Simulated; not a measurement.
# BaSi2Zn2, r2SCAN: a self-consistent calculation at fixed positions

Program: an electronic-structure code (development build), plane waves with its own PAW datasets. The cell is a crystal's, with a point defect. It was generated, and needn't be a real material.

## Input

Lengths are in Å, energies in eV and positions fractional. Keys for the starting density, mixing and convergence are left out.

```yaml
crystal:
  lattice:
    - [2.173034, 3.951928, -0.017575]
    - [-2.14236, 3.934218, -0.033402]
    - [0.034934, -0.064961, 9.575996]
  atoms:
    - { symbol: Ba, position: [0.001512, 0.988055, 0.502667] }
    - { symbol: Si, position: [0.337799, 0.360402, 0.224067] }
    - { symbol: Si, position: [0.61076, 0.718744, 0.757995] }
    - { symbol: Zn, position: [0.222938, 0.395873, 0.760525] }
    - { symbol: Zn, position: [0.737777, 0.667413, 0.256199] }
kpoints:
  mp_grid: { grid: [5, 5, 2], shift: [0.5, 0.5, 0.0] }
magnetization:
  spin_polarized: false
scf:
  occupations: { method: cold, width: 0.1135 }
  lower_state_search: "off"
hamiltonian:
  pseudopotentials: { kind: paw }
  xc: r2scan
basis:
  ecutwfc: 500
```

## Result

- Free energy: -13892.0292 eV per cell, -2778.4058 eV per atom (its zero depends on the PAW datasets)
- Energy extrapolated to zero smearing: -13892.0282 eV per cell
- Valence electrons: 42
- k-points at the start of the run: 26
- Spin: not polarised

Electrons near each atom are the smooth valence density's integral over a sphere (radii in Å: Ba 1.40, Si 1.40, Zn 1.40). The spheres may overlap, only waves up to 11 Å⁻¹ are summed, and the values aren't ionic charges.

| Atom | Electrons |
|---|---|
| Ba 1 | 7.36 |
| Si 2 | 3.00 |
| Si 3 | 3.06 |
| Zn 4 | 11.21 |
| Zn 5 | 11.23 |

Long-wave Fourier components of the smooth valence density, as the integral over the cell of the density times exp(-iG·r), in electrons:

| h k l | d, Å | Re | Im |
|---|---|---|---|
| 0 0 1 | 9.575 | -7.62 | 0.18 |
| 0 0 2 | 4.788 | -19.0 | 1.39 |
| 1 1 0 | 3.943 | -11.4 | 1.55 |
| 1 0 0 | 3.798 | 3.55 | -0.26 |
| 0 1 0 | 3.773 | -8.70 | 3.22 |
| 1 1 -1 | 3.663 | 3.64 | -0.19 |
| 1 1 1 | 3.629 | -13.2 | 1.18 |
| 1 0 1 | 3.531 | 11.4 | 0.86 |
| 1 0 -1 | 3.531 | -20.2 | -2.96 |
| 0 1 -1 | 3.526 | -15.5 | 0.81 |
| 0 1 1 | 3.495 | 6.04 | -3.09 |
| 0 0 3 | 3.192 | -4.79 | 0.16 |
| 1 1 -2 | 3.063 | 17.7 | 0.63 |
| 1 1 2 | 3.024 | 17.4 | -2.21 |

This state isn't known to be the ground state.
